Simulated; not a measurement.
# Ti2Ca2Si2O10, r2SCAN: a self-consistent calculation at fixed positions

Program: an electronic-structure code (development build), plane waves with its own PAW datasets. The cell matches entry 9001843 of the Crystallography Open Database, at 1.032 times its volume per atom.

## Input

Lengths are in Å, energies in eV and positions fractional. Keys for the starting density, mixing and convergence are left out.

```yaml
crystal:
  lattice:
    - [-7.10993621, 0.0, 0.0]
    - [-1.33103609, -4.40247436, 3.03045517]
    - [-1.33103609, 4.40247436, 3.03045517]
  atoms:
    - { symbol: Ti, position: [0.5, 0.5, 0.5] }
    - { symbol: Ti, position: [0.0, 0.5, 0.5] }
    - { symbol: Ca, position: [0.75, 0.83132, 0.16868] }
    - { symbol: Ca, position: [0.25, 0.16868, 0.83132] }
    - { symbol: Si, position: [0.25, 0.81738, 0.18262] }
    - { symbol: Si, position: [0.75, 0.18262, 0.81738] }
    - { symbol: O, position: [0.25, 0.4302, 0.5698] }
    - { symbol: O, position: [0.75, 0.5698, 0.4302] }
    - { symbol: O, position: [0.0886, 0.1192, 0.2514] }
    - { symbol: O, position: [0.4114, 0.7486, 0.8808] }
    - { symbol: O, position: [0.9114, 0.8808, 0.7486] }
    - { symbol: O, position: [0.5886, 0.2514, 0.1192] }
    - { symbol: O, position: [0.6173, 0.1862, 0.6078] }
    - { symbol: O, position: [0.8827, 0.3922, 0.8138] }
    - { symbol: O, position: [0.3827, 0.8138, 0.3922] }
    - { symbol: O, position: [0.1173, 0.6078, 0.1862] }
kpoints:
  mp_grid: { grid: [3, 4, 4], shift: [0.5, 0.0, 0.0] }
magnetization:
  spin_polarized: false
scf:
  occupations: { method: fermi_dirac }
  lower_state_search: "off"
hamiltonian:
  pseudopotentials: { kind: paw }
  xc: r2scan
basis:
  ecutwfc: 500
```

## Result

- Free energy: -15643.1285 eV per cell, -977.6955 eV per atom (its zero depends on the PAW datasets)
- Energy extrapolated to zero smearing: -15643.1285 eV per cell
- Valence electrons: 112
- k-points at the start of the run: 17
- Spin: not polarised

Electrons near each atom are the smooth valence density's integral over a sphere (radii in Å: Ti 1.40, Ca 1.40, Si 1.40, O 0.95). The spheres may overlap, only waves up to 11 Å⁻¹ are summed, and the values aren't ionic charges.

| Atom | Electrons |
|---|---|
| Ti 1 | 11.79 |
| Ti 2 | 11.79 |
| Ca 3 | 8.46 |
| Ca 4 | 8.46 |
| Si 5 | 6.74 |
| Si 6 | 6.74 |
| O 7 | 5.80 |
| O 8 | 5.80 |
| O 9 | 5.86 |
| O 10 | 5.86 |
| O 11 | 5.86 |
| O 12 | 5.86 |
| O 13 | 5.86 |
| O 14 | 5.86 |
| O 15 | 5.86 |
| O 16 | 5.86 |

Long-wave Fourier components of the smooth valence density, as its integral over the cell times exp(-iG·r), in electrons:

| h k l | d, Å | Re | Im |
|---|---|---|---|
| 0 0 1 | 4.992 | -15.9 | 0.00 |
| 0 1 0 | 4.992 | -15.9 | 0.00 |
| 1 0 1 | 4.804 | 3.23 | 0.00 |
| 1 1 0 | 4.804 | -3.23 | 0.00 |
| 0 1 -1 | 4.402 | 10.3 | 0.00 |
| 1 1 -1 | 3.647 | 0.36 | 0.00 |
| 1 -1 1 | 3.647 | -0.36 | 0.00 |
| 1 0 -1 | 3.448 | 1.48 | 0.00 |
| 1 -1 0 | 3.448 | -1.48 | 0.00 |
| 2 0 1 | 3.266 | -27.7 | 0.00 |
| 2 1 0 | 3.266 | -27.7 | 0.00 |
| 2 0 0 | 3.255 | 1.43 | 0.00 |
| 0 1 1 | 3.030 | 29.0 | 0.00 |
| 2 1 1 | 2.866 | -7.11 | 0.00 |

This state isn't known to be the ground state.
